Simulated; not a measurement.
# Mn2I4, r2SCAN: a self-consistent calculation at fixed positions

Program: an electronic-structure code (development build), plane waves with its own PAW datasets. The cell is a crystal's, with a point defect. It was generated, and needn't be a real material.

## Input

Lengths are in Å, energies in eV and positions fractional. Keys for the starting density, mixing and convergence are left out.

```yaml
crystal:
  lattice:
    - [6.239072, 3.755729, -0.061617]
    - [-2.03406, 3.676695, 0.020156]
    - [4.069537, 0.038973, 6.69829]
  atoms:
    - { symbol: Mn, position: [0.994978, 0.000519, 0.008262], spin: 4.5 }
    - { symbol: I, position: [0.49964, 0.509444, 0.00455] }
    - { symbol: Mn, position: [0.047457, 0.616162, 0.247189], spin: 4.5 }
    - { symbol: I, position: [0.534496, 0.113323, 0.254672] }
    - { symbol: I, position: [0.463609, 0.860577, 0.7511] }
    - { symbol: I, position: [0.960471, 0.374731, 0.747721] }
kpoints:
  mp_grid: { grid: [3, 5, 3], shift: [0.5, 0.5, 0.5] }
magnetization:
  spin_polarized: true
scf:
  occupations: { method: fermi_dirac }
hamiltonian:
  pseudopotentials: { kind: paw }
  xc: r2scan
total_charge: 1
basis:
  ecutwfc: 500
```

## Result

- Free energy: -37924.3998 eV per cell, -6320.7333 eV per atom (its zero depends on the PAW datasets)
- Energy extrapolated to zero smearing: -37924.3382 eV per cell
- Valence electrons: 97
- k-points at the start of the run: 23
- Spin: collinear
- Total spin moment of the cell: about 0.1 μB

Electrons near each atom are the smooth valence density's integral over a sphere (radii in Å: Mn 1.40, I 1.40). The spheres may overlap, only waves up to 11 Å⁻¹ are summed, and the values aren't ionic charges. The spin moments are the program's own, from other spheres that don't overlap.

| Atom | Electrons | Spin moment, μB |
|---|---|---|
| Mn 1 | 13.65 | 4.60 |
| I 2 | 15.01 | 0.01 |
| Mn 3 | 13.57 | -4.66 |
| I 4 | 15.00 | 0.04 |
| I 5 | 14.99 | 0.03 |
| I 6 | 15.07 | 0.04 |

Long-wave Fourier components of the smooth valence density, as its integral over the cell times exp(-iG·r), in electrons:

| h k l | d, Å | Re | Im |
|---|---|---|---|
| 0 0 1 | 6.738 | 28.3 | 0.41 |
| 1 0 0 | 6.450 | -2.94 | -0.08 |
| 1 0 1 | 6.357 | -1.88 | 1.50 |
| 0 1 0 | 4.020 | -0.76 | 1.05 |
| 0 1 -1 | 3.997 | 0.20 | 3.05 |
| 1 0 -1 | 3.853 | 1.04 | -0.34 |
| 1 0 2 | 3.793 | -0.03 | -1.42 |
| 1 1 0 | 3.696 | -1.15 | -1.89 |
| 2 0 1 | 3.638 | 0.83 | 0.61 |
| 1 -1 1 | 3.580 | -0.25 | 1.37 |
| 0 0 2 | 3.369 | -22.3 | -1.97 |
| 1 1 1 | 3.241 | 57.9 | 0.46 |
| 1 1 -1 | 3.240 | -15.1 | -0.97 |
| 2 0 0 | 3.225 | 58.6 | 0.12 |

This state isn't known to be the ground state.
